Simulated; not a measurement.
# C2AsH5, a composed functional: a self-consistent calculation at fixed positions

Program: an electronic-structure code (development build), plane waves with its own PAW datasets. The system is an isolated atom, molecule or cluster in a periodic box.

## Input

Lengths are in Å, energies in eV and positions fractional. Keys for the starting density, mixing and convergence are left out.

```yaml
crystal:
  lattice:
    - [14.32932, 0.0, 0.0]
    - [0.0, 11.196328, 0.0]
    - [0.0, 0.0, 12.184213]
  atoms:
    - { symbol: C, position: [0.588913414, 0.462541211, 0.479151022] }
    - { symbol: As, position: [0.511393878, 0.463403672, 0.576918077] }
    - { symbol: C, position: [0.379865277, 0.477952877, 0.536993383] }
    - { symbol: H, position: [0.663352594, 0.453149855, 0.498493367] }
    - { symbol: H, position: [0.569310506, 0.475886622, 0.395916278] }
    - { symbol: H, position: [0.336647406, 0.434938135, 0.604083722] }
    - { symbol: H, position: [0.361935616, 0.569150861, 0.537195927] }
    - { symbol: H, position: [0.359618425, 0.430849139, 0.467454486] }
kpoints:
  mp_grid: { grid: [1, 1, 1], shift: [0.0, 0.0, 0.0] }
magnetization:
  spin_polarized: false
scf:
  occupations: { method: fermi_dirac }
  lower_state_search: "off"
hamiltonian:
  pseudopotentials: { kind: paw }
  xc: { exchange: r2scan, correlation: pbe }
basis:
  ecutwfc: 500
```

## Result

- Free energy: -5446.1203 eV per cell, -680.7650 eV per atom (its zero depends on the PAW datasets)
- Energy extrapolated to zero smearing: -5446.1203 eV per cell
- Valence electrons: 28
- k-points at the start of the run: 1
- Spin: not polarised

Electrons near each atom are the smooth valence density's integral over a sphere (radii in Å: C 1.06, As 1.40, H 0.66). The spheres may overlap, only waves up to 11 Å⁻¹ are summed, and the values aren't ionic charges.

| Atom | Electrons |
|---|---|
| C 1 | 4.54 |
| As 2 | 14.84 |
| C 3 | 4.54 |
| H 4 | 0.85 |
| H 5 | 0.91 |
| H 6 | 0.83 |
| H 7 | 0.92 |
| H 8 | 0.94 |

Long-wave Fourier components of the smooth valence density, as its integral over the cell times exp(-iG·r), in electrons:

| h k l | d, Å | Re | Im |
|---|---|---|---|
| 1 0 0 | 14.329 | -24.0 | -0.57 |
| 0 0 1 | 12.184 | -24.9 | 7.25 |
| 0 1 0 | 11.196 | -26.2 | -5.56 |
| 1 0 1 | 9.282 | 22.3 | -6.18 |
| 1 0 -1 | 9.282 | 20.1 | 7.25 |
| 1 1 0 | 8.822 | 22.8 | 5.34 |
| 1 -1 0 | 8.822 | 22.2 | -4.35 |
| 0 1 1 | 8.244 | 24.8 | -1.92 |
| 0 1 -1 | 8.244 | 21.8 | 11.7 |
| 2 0 0 | 7.165 | 15.0 | -0.65 |
| 1 1 1 | 7.146 | -22.7 | 1.46 |
| 1 1 -1 | 7.146 | -17.8 | -10.9 |
| 1 -1 1 | 7.146 | -19.2 | 10.2 |
| 1 -1 -1 | 7.146 | -20.0 | -2.65 |

This state isn't known to be the ground state.
